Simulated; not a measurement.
# Sr2O6NH3, r2SCAN: a self-consistent calculation at fixed positions

Program: an electronic-structure code (development build), plane waves with its own PAW datasets. The cell is a crystal's, with a point defect. It was generated, and needn't be a real material.

## Input

Lengths are in Å, energies in eV and positions fractional. Keys for the starting density, mixing and convergence are left out.

```yaml
crystal:
  lattice:
    - [3.420013, 5.887534, 0.013439]
    - [-3.4288, 5.892607, 0.012843]
    - [0.000321, 0.008177, 3.687544]
  atoms:
    - { symbol: Sr, position: [0.663886, 0.652663, 0.998737] }
    - { symbol: Sr, position: [0.328038, 0.341673, 0.983818] }
    - { symbol: O, position: [0.008945, 0.168101, 0.996681] }
    - { symbol: O, position: [0.195818, 0.794169, 0.969426] }
    - { symbol: O, position: [0.820114, 0.986954, 0.967526] }
    - { symbol: "N", position: [0.993611, 0.987023, 0.985977] }
    - { symbol: O, position: [0.457607, 0.992601, 0.488519] }
    - { symbol: O, position: [0.017348, 0.540927, 0.485206] }
    - { symbol: H, position: [0.541912, 0.471332, 0.486478] }
    - { symbol: H, position: [0.327124, 0.007052, 0.494423] }
    - { symbol: O, position: [0.998495, 0.7023, 0.465955] }
    - { symbol: H, position: [0.70339, 0.294624, 0.500797] }
kpoints:
  mp_grid: { grid: [3, 3, 5], shift: [0.5, 0.5, 0.5] }
magnetization:
  spin_polarized: false
scf:
  occupations: { method: fermi_dirac }
  lower_state_search: "off"
hamiltonian:
  pseudopotentials: { kind: paw }
  xc: r2scan
basis:
  ecutwfc: 500
```

## Result

- Free energy: -10944.3985 eV per cell, -912.0332 eV per atom (its zero depends on the PAW datasets)
- Energy extrapolated to zero smearing: -10944.2770 eV per cell
- Valence electrons: 64
- k-points at the start of the run: 23
- Spin: not polarised

Electrons near each atom are the smooth valence density's integral over a sphere (radii in Å: Sr 1.40, O 0.95, N 1.02, H 0.66). The spheres may overlap, only waves up to 11 Å⁻¹ are summed, and the values aren't ionic charges.

| Atom | Electrons |
|---|---|
| Sr 1 | 7.96 |
| Sr 2 | 7.98 |
| O 3 | 5.92 |
| O 4 | 5.82 |
| O 5 | 6.13 |
| N 6 | 6.58 |
| O 7 | 5.95 |
| O 8 | 6.79 |
| H 9 | 0.62 |
| H 10 | 1.45 |
| O 11 | 6.78 |
| H 12 | 0.55 |

Long-wave Fourier components of the smooth valence density, as its integral over the cell times exp(-iG·r), in electrons:

| h k l | d, Å | Re | Im |
|---|---|---|---|
| 0 1 0 | 5.925 | 3.99 | 7.11 |
| 1 0 0 | 5.917 | 10.5 | -2.33 |
| 1 1 0 | 5.890 | -3.52 | 5.47 |
| 0 0 1 | 3.688 | 12.4 | 1.00 |
| 1 -1 0 | 3.424 | 3.67 | -2.05 |
| 1 2 0 | 3.409 | 7.20 | -1.45 |
| 2 1 0 | 3.404 | 11.5 | 6.51 |
| 0 1 1 | 3.134 | 7.30 | -2.34 |
| 1 0 1 | 3.133 | 3.30 | 0.70 |
| 1 1 1 | 3.132 | 15.3 | -1.11 |
| 0 1 -1 | 3.128 | 6.17 | -5.42 |
| 1 0 -1 | 3.126 | 2.78 | 1.07 |
| 1 1 -1 | 3.119 | 15.9 | -5.46 |
| 0 2 0 | 2.962 | 2.92 | -3.72 |

This state isn't known to be the ground state.
